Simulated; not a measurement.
# F6Be3, r2SCAN: a self-consistent calculation at fixed positions

Program: an electronic-structure code (development build), plane waves with its own PAW datasets. The cell is strained, with displaced atoms. It was generated, and needn't be a real material.

## Input

Lengths are in Å, energies in eV and positions fractional. Keys for the starting density, mixing and convergence are left out.

```yaml
crystal:
  lattice:
    - [2.320025, 4.010825, -0.013961]
    - [-2.32374, 4.01297, 0.011147]
    - [-0.027484, -0.001778, 5.161024]
  atoms:
    - { symbol: F, position: [0.448908, 0.819509, 0.210521] }
    - { symbol: F, position: [0.772676, 0.341386, 0.558764] }
    - { symbol: F, position: [0.890182, 0.737163, 0.888951] }
    - { symbol: F, position: [0.277504, 0.135095, 0.779089] }
    - { symbol: F, position: [0.15294, 0.61411, 0.401527] }
    - { symbol: F, position: [0.57209, 0.260341, 0.082374] }
    - { symbol: Be, position: [0.484629, 0.495586, 0.379271] }
    - { symbol: Be, position: [0.024346, 0.425486, 0.638445] }
    - { symbol: Be, position: [0.52727, 0.986062, 0.039091] }
kpoints:
  mp_grid: { grid: [5, 5, 4], shift: [0.5, 0.5, 0.0] }
magnetization:
  spin_polarized: false
scf:
  occupations: { method: methfessel_paxton, width: 0.2471 }
  lower_state_search: "off"
hamiltonian:
  pseudopotentials: { kind: paw }
  xc: r2scan
basis:
  ecutwfc: 500
```

## Result

- Free energy: -5149.8972 eV per cell, -572.2108 eV per atom (its zero depends on the PAW datasets)
- Energy extrapolated to zero smearing: -5149.8972 eV per cell
- Valence electrons: 48
- k-points at the start of the run: 51
- Spin: not polarised

Electrons near each atom are the smooth valence density's integral over a sphere (radii in Å: F 0.96, Be 1.31). The spheres may overlap, only waves up to 11 Å⁻¹ are summed, and the values aren't ionic charges.

| Atom | Electrons |
|---|---|
| F 1 | 6.91 |
| F 2 | 6.89 |
| F 3 | 6.77 |
| F 4 | 6.86 |
| F 5 | 6.87 |
| F 6 | 6.86 |
| Be 7 | 6.10 |
| Be 8 | 5.18 |
| Be 9 | 7.05 |

Long-wave Fourier components of the smooth valence density, as its integral over the cell times exp(-iG·r), in electrons:

| h k l | d, Å | Re | Im |
|---|---|---|---|
| 0 0 1 | 5.161 | 1.87 | -0.50 |
| 0 1 0 | 4.021 | -2.82 | -0.42 |
| 1 0 0 | 4.017 | -4.04 | -0.40 |
| 1 1 0 | 4.012 | -2.66 | 2.54 |
| 0 1 1 | 3.186 | 14.8 | 4.01 |
| 1 0 -1 | 3.185 | -4.39 | -6.66 |
| 1 1 -1 | 3.168 | -8.73 | 11.9 |
| 1 1 1 | 3.166 | -4.61 | -2.93 |
| 0 1 -1 | 3.158 | 1.25 | -1.03 |
| 1 0 1 | 3.155 | -8.38 | 11.1 |
| 0 0 2 | 2.580 | -0.14 | 1.23 |
| 1 -1 0 | 2.322 | -8.27 | -8.95 |
| 1 2 0 | 2.319 | -7.77 | -11.4 |
| 2 1 0 | 2.317 | -3.53 | 11.8 |

This state isn't known to be the ground state.
